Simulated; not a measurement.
# Li2SbAu, PBE: a self-consistent calculation at fixed positions

Program: an electronic-structure code (development build), plane waves with its own PAW datasets. The cell is a known structure type with other elements put in, then strained and with its atoms displaced. It was generated, and needn't be a real material.

## Input

Lengths are in Å, energies in eV and positions fractional. Keys for the starting density, mixing and convergence are left out.

```yaml
crystal:
  lattice:
    - [0.088511, 3.374114, 3.295197]
    - [3.305169, 0.132404, 3.251304]
    - [3.334567, 3.359619, 0.103006]
  atoms:
    - { symbol: Li, position: [0.247167, 0.244803, 0.279577] }
    - { symbol: Li, position: [0.500285, 0.524559, 0.504892] }
    - { symbol: Sb, position: [0.021185, 0.980847, 0.004479] }
    - { symbol: Au, position: [0.72146, 0.788853, 0.753864] }
kpoints:
  mp_grid: { grid: [5, 5, 5], shift: [0.5, 0.5, 0.0] }
magnetization:
  spin_polarized: false
scf:
  occupations: { method: fermi_dirac }
  lower_state_search: "off"
hamiltonian:
  pseudopotentials: { kind: paw }
  xc: pbe
basis:
  ecutwfc: 420
```

## Result

- Free energy: -20045.2230 eV per cell, -5011.3058 eV per atom (its zero depends on the PAW datasets)
- Energy extrapolated to zero smearing: -20045.2176 eV per cell
- Valence electrons: 40
- k-points at the start of the run: 63
- Spin: not polarised

Electrons near each atom are the smooth valence density's integral over a sphere (radii in Å: Li 1.40, Sb 1.40, Au 1.40). The spheres may overlap, only waves up to 11 Å⁻¹ are summed, and the values aren't ionic charges.

| Atom | Electrons |
|---|---|
| Li 1 | 2.74 |
| Li 2 | 2.70 |
| Sb 3 | 13.22 |
| Au 4 | 17.91 |

Long-wave Fourier components of the smooth valence density, as the integral over the cell of the density times exp(-iG·r), in electrons:

| h k l | d, Å | Re | Im |
|---|---|---|---|
| 1 1 1 | 3.895 | 7.65 | -12.0 |
| 1 0 0 | 3.758 | 5.87 | 10.2 |
| 0 0 1 | 3.734 | 8.30 | 11.5 |
| 0 1 0 | 3.692 | 11.6 | 12.8 |
| 1 0 1 | 3.297 | -3.02 | -3.24 |
| 0 1 1 | 3.274 | -2.65 | 4.20 |
| 1 1 0 | 3.219 | -3.02 | 0.30 |
| 1 1 2 | 2.365 | 19.1 | -2.36 |
| 2 1 1 | 2.356 | 19.1 | -0.87 |
| 1 2 1 | 2.315 | 18.2 | -3.03 |
| 1 -1 0 | 2.283 | 17.5 | 2.09 |
| 1 0 -1 | 2.276 | 18.2 | 1.41 |
| 0 1 -1 | 2.253 | 17.9 | -0.72 |
| 2 1 2 | 2.031 | 3.43 | 4.87 |

This state isn't known to be the ground state.
